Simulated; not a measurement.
# Hg11Rb3, r2SCAN: a self-consistent calculation at fixed positions

Program: an electronic-structure code (development build), plane waves with its own PAW datasets. The cell is a slab in vacuum. It was generated, and needn't be a real material.

## Input

Lengths are in Å, energies in eV and positions fractional. Keys for the starting density, mixing and convergence are left out.

```yaml
crystal:
  lattice:
    - [9.460749, 0.0, 0.0]
    - [-1.436663, 5.003056, 0.0]
    - [0.0, 0.0, 24.3185726]
  atoms:
    - { symbol: Hg, position: [0.346382, 0.204966, 0.40722585] }
    - { symbol: Hg, position: [0.608051, 0.35564, 0.54900393] }
    - { symbol: Hg, position: [0.230406, 0.157267, 0.65047291] }
    - { symbol: Hg, position: [0.957098, 0.018659, 0.50420131] }
    - { symbol: Hg, position: [0.665032, 0.385725, 0.35896905] }
    - { symbol: Hg, position: [0.8488, 0.453954, 0.46445351] }
    - { symbol: Hg, position: [0.270543, 0.657673, 0.34952709] }
    - { symbol: Hg, position: [0.724969, 0.920146, 0.5939569] }
    - { symbol: Hg, position: [0.176551, 0.627607, 0.46758618] }
    - { symbol: Hg, position: [0.392201, 0.724057, 0.59076872] }
    - { symbol: Hg, position: [0.292385, 0.176572, 0.52817782] }
    - { symbol: Rb, position: [0.973429, 0.026098, 0.3555164] }
    - { symbol: Rb, position: [0.566036, 0.815389, 0.45900778] }
    - { symbol: Rb, position: [0.000379, 0.524065, 0.60422616] }
kpoints:
  mp_grid: { grid: [2, 4, 1], shift: [0.0, 0.5, 0.0] }
magnetization:
  spin_polarized: false
scf:
  occupations: { method: fermi_dirac }
  lower_state_search: "off"
hamiltonian:
  pseudopotentials: { kind: paw }
  xc: r2scan
efield:
  axis: 3
  dipole_correction: true
  amplitude: -0.131
basis:
  ecutwfc: 500
```

## Result

- Free energy: -161941.4316 eV per cell, -11567.2451 eV per atom (its zero depends on the PAW datasets)
- Energy extrapolated to zero smearing: -161941.3372 eV per cell
- Valence electrons: 247
- k-points at the start of the run: 4
- Spin: not polarised

Electrons near each atom are the smooth valence density's integral over a sphere (radii in Å: Hg 1.40, Rb 1.40). The spheres may overlap, only waves up to 11 Å⁻¹ are summed, and the values aren't ionic charges.

| Atom | Electrons |
|---|---|
| Hg 1 | 18.58 |
| Hg 2 | 18.60 |
| Hg 3 | 18.53 |
| Hg 4 | 18.60 |
| Hg 5 | 18.53 |
| Hg 6 | 18.62 |
| Hg 7 | 18.55 |
| Hg 8 | 18.58 |
| Hg 9 | 18.57 |
| Hg 10 | 18.55 |
| Hg 11 | 18.61 |
| Rb 12 | 7.45 |
| Rb 13 | 7.49 |
| Rb 14 | 7.47 |

Long-wave Fourier components of the smooth valence density, as its integral over the cell times exp(-iG·r), in electrons:

| h k l | d, Å | Re | Im |
|---|---|---|---|
| 0 0 1 | 24.319 | -204 | -6.67 |
| 0 0 2 | 12.159 | 103 | 2.54 |
| 1 0 0 | 9.093 | -11.8 | -28.3 |
| 1 0 1 | 8.517 | 8.93 | 17.5 |
| 1 0 -1 | 8.517 | 6.20 | 19.0 |
| 0 0 3 | 8.106 | -9.63 | 11.8 |
| 1 0 2 | 7.282 | 6.44 | 8.84 |
| 1 0 -2 | 7.282 | 0.85 | -2.90 |
| 0 0 4 | 6.080 | -29.5 | -24.1 |
| 1 0 3 | 6.051 | -29.4 | -32.2 |
| 1 0 -3 | 6.051 | -6.24 | -1.01 |
| 1 0 4 | 5.054 | 47.7 | 38.1 |
| 1 0 -4 | 5.054 | 12.3 | -13.6 |
| 1 -1 0 | 5.006 | 5.48 | -14.8 |

This state isn't known to be the ground state.
